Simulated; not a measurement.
# LaC6N3, HSE06: a self-consistent calculation at fixed positions

Program: an electronic-structure code (development build), plane waves with its own PAW datasets. The cell is a known structure type with other elements put in, at an estimated volume. It was generated, and needn't be a real material.

## Input

Lengths are in Å, energies in eV and positions fractional. Keys for the starting density, mixing and convergence are left out.

```yaml
crystal:
  lattice:
    - [5.262731, 3.038439, 1.352647]
    - [-5.262731, 3.038439, 1.352647]
    - [0.0, -6.076878, 1.352647]
  atoms:
    - { symbol: La, position: [0.2723, 0.2723, 0.2723] }
    - { symbol: C, position: [0.5591, 0.15312, 0.15308] }
    - { symbol: C, position: [0.15308, 0.5591, 0.15312] }
    - { symbol: C, position: [0.15312, 0.15308, 0.5591] }
    - { symbol: C, position: [0.6049, 0.86067, 0.86063] }
    - { symbol: C, position: [0.86063, 0.6049, 0.86067] }
    - { symbol: C, position: [0.86067, 0.86063, 0.6049] }
    - { symbol: "N", position: [0.4255, 0.88584, 0.88586] }
    - { symbol: "N", position: [0.88586, 0.4255, 0.88584] }
    - { symbol: "N", position: [0.88584, 0.88586, 0.4255] }
kpoints:
  mp_grid: { grid: [3, 3, 3], shift: [0, 0, 0] }
magnetization:
  spin_polarized: false
scf:
  occupations: { method: fermi_dirac, width: 0.1028 }
hamiltonian:
  pseudopotentials: { kind: paw }
  xc: hse06
basis:
  ecutwfc: 420
```

## Result

The hybrid ran on the mesh above. Its free energy and density were then corrected to a 5×5×5 mesh, by adding the change that a PBE run showed between the two meshes.

- Free energy: -8893.2349 eV per cell, -889.3235 eV per atom (its zero depends on the PAW datasets)
- Valence electrons: 50
- k-points at the start of the run: 6
- Spin: not polarised

Electrons near each atom are the smooth valence density's integral over a sphere (radii in Å: La 1.40, C 1.06, N 1.02). The spheres may overlap, only waves up to 11 Å⁻¹ are summed, and the values aren't ionic charges.

| Atom | Electrons |
|---|---|
| La 1 | 8.50 |
| C 2 | 4.33 |
| C 3 | 4.33 |
| C 4 | 4.33 |
| C 5 | 4.25 |
| C 6 | 4.25 |
| C 7 | 4.25 |
| N 8 | 5.77 |
| N 9 | 5.77 |
| N 10 | 5.77 |

Long-wave Fourier components of the smooth valence density, as its integral over the cell times exp(-iG·r), in electrons:

| h k l | d, Å | Re | Im |
|---|---|---|---|
| 0 1 -1 | 5.263 | 4.62 | 0.00 |
| 1 0 -1 | 5.263 | 4.62 | 0.00 |
| 1 -1 0 | 5.263 | 4.62 | 0.00 |
| 0 0 1 | 3.707 | 3.34 | 0.31 |
| 0 1 0 | 3.707 | 3.34 | 0.31 |
| 1 0 0 | 3.707 | 3.34 | 0.31 |
| 1 1 -2 | 3.038 | -4.62 | 2.88 |
| 1 -2 1 | 3.038 | -4.62 | 2.88 |
| 2 -1 -1 | 3.038 | -4.62 | -2.88 |
| 1 1 -1 | 3.031 | -14.4 | -4.43 |
| 1 -1 1 | 3.031 | -14.4 | -4.43 |
| 1 -1 -1 | 3.031 | -14.4 | 4.43 |
| 0 2 -2 | 2.631 | 12.4 | 0.00 |
| 2 0 -2 | 2.631 | 12.4 | 0.00 |

This state isn't known to be the ground state.
